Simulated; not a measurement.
# Si2Ir2Nd, r2SCAN +U: a self-consistent calculation at fixed positions

Program: an electronic-structure code (development build), plane waves with its own PAW datasets. The cell matches entry 1539467 of the Crystallography Open Database, at 1.018 times its volume per atom.

## Input

Lengths are in Å, energies in eV and positions fractional. Keys for the starting density, mixing and convergence are left out.

```yaml
crystal:
  lattice:
    - [-2.05151363, 2.05151363, 5.07948336]
    - [2.05151363, -2.05151363, 5.07948336]
    - [2.05151363, 2.05151363, -5.07948336]
  atoms:
    - { symbol: Si, position: [0.375, 0.375, 0.0] }
    - { symbol: Si, position: [0.625, 0.625, 0.0] }
    - { symbol: Ir, position: [0.75, 0.25, 0.5], spin: 1.0 }
    - { symbol: Ir, position: [0.25, 0.75, 0.5], spin: 1.0 }
    - { symbol: Nd, position: [0.0, 0.0, 0.0], spin: 3.0 }
kpoints:
  mp_grid: { grid: [5, 5, 6], shift: [0.0, 0.0, 0.0] }
magnetization:
  spin_polarized: true
scf:
  occupations: { method: tetrahedron }
hamiltonian:
  pseudopotentials: { kind: paw }
  xc: r2scan
  hubbard:
    projectors: all-electron-ortho-atomic
    sites:
      - { species: Ir, l: d, u_eff: 1.73 }
      - { species: Nd, l: f, u_eff: 4.49 }
basis:
  ecutwfc: 500
```

## Result

- Free energy: -32523.5883 eV per cell, -6504.7177 eV per atom (its zero depends on the PAW datasets)
- Valence electrons: 56
- k-points at the start of the run: 48
- Spin: collinear
- Total spin moment of the cell: about 3.2 μB

Electrons near each atom are the smooth valence density's integral over a sphere (radii in Å: Si 1.40, Ir 1.40, Nd 1.40). The spheres may overlap, only waves up to 11 Å⁻¹ are summed, and the values aren't ionic charges. The spin moments are the program's own, from other spheres that don't overlap.

| Atom | Electrons | Spin moment, μB |
|---|---|---|
| Si 1 | 3.95 | -0.01 |
| Si 2 | 3.95 | -0.01 |
| Ir 3 | 16.32 | 0.00 |
| Ir 4 | 16.32 | 0.00 |
| Nd 5 | 11.46 | 3.06 |

Long-wave Fourier components of the smooth valence density, as its integral over the cell times exp(-iG·r), in electrons:

| h k l | d, Å | Re | Im |
|---|---|---|---|
| 1 1 -1 | 5.080 | -17.7 | 0.00 |
| 0 1 0 | 3.804 | 5.81 | 0.00 |
| 0 1 -1 | 3.804 | 5.81 | 0.00 |
| 1 0 0 | 3.804 | 5.81 | 0.00 |
| 1 0 -1 | 3.804 | 5.81 | 0.00 |
| 0 0 1 | 2.901 | -11.3 | 0.00 |
| 1 -1 0 | 2.901 | -11.3 | 0.00 |
| 1 2 -2 | 2.612 | 6.24 | 0.00 |
| 1 2 -1 | 2.612 | 6.23 | 0.00 |
| 2 1 -2 | 2.612 | 6.24 | 0.00 |
| 2 1 -1 | 2.612 | 6.23 | 0.00 |
| 2 2 -2 | 2.540 | 20.2 | 0.00 |
| 0 2 -1 | 2.519 | 21.3 | 0.00 |
| 1 1 0 | 2.519 | 21.3 | 0.00 |

This state isn't known to be the ground state. An open f shell has many self-consistent states, and a run often ends in a higher one.
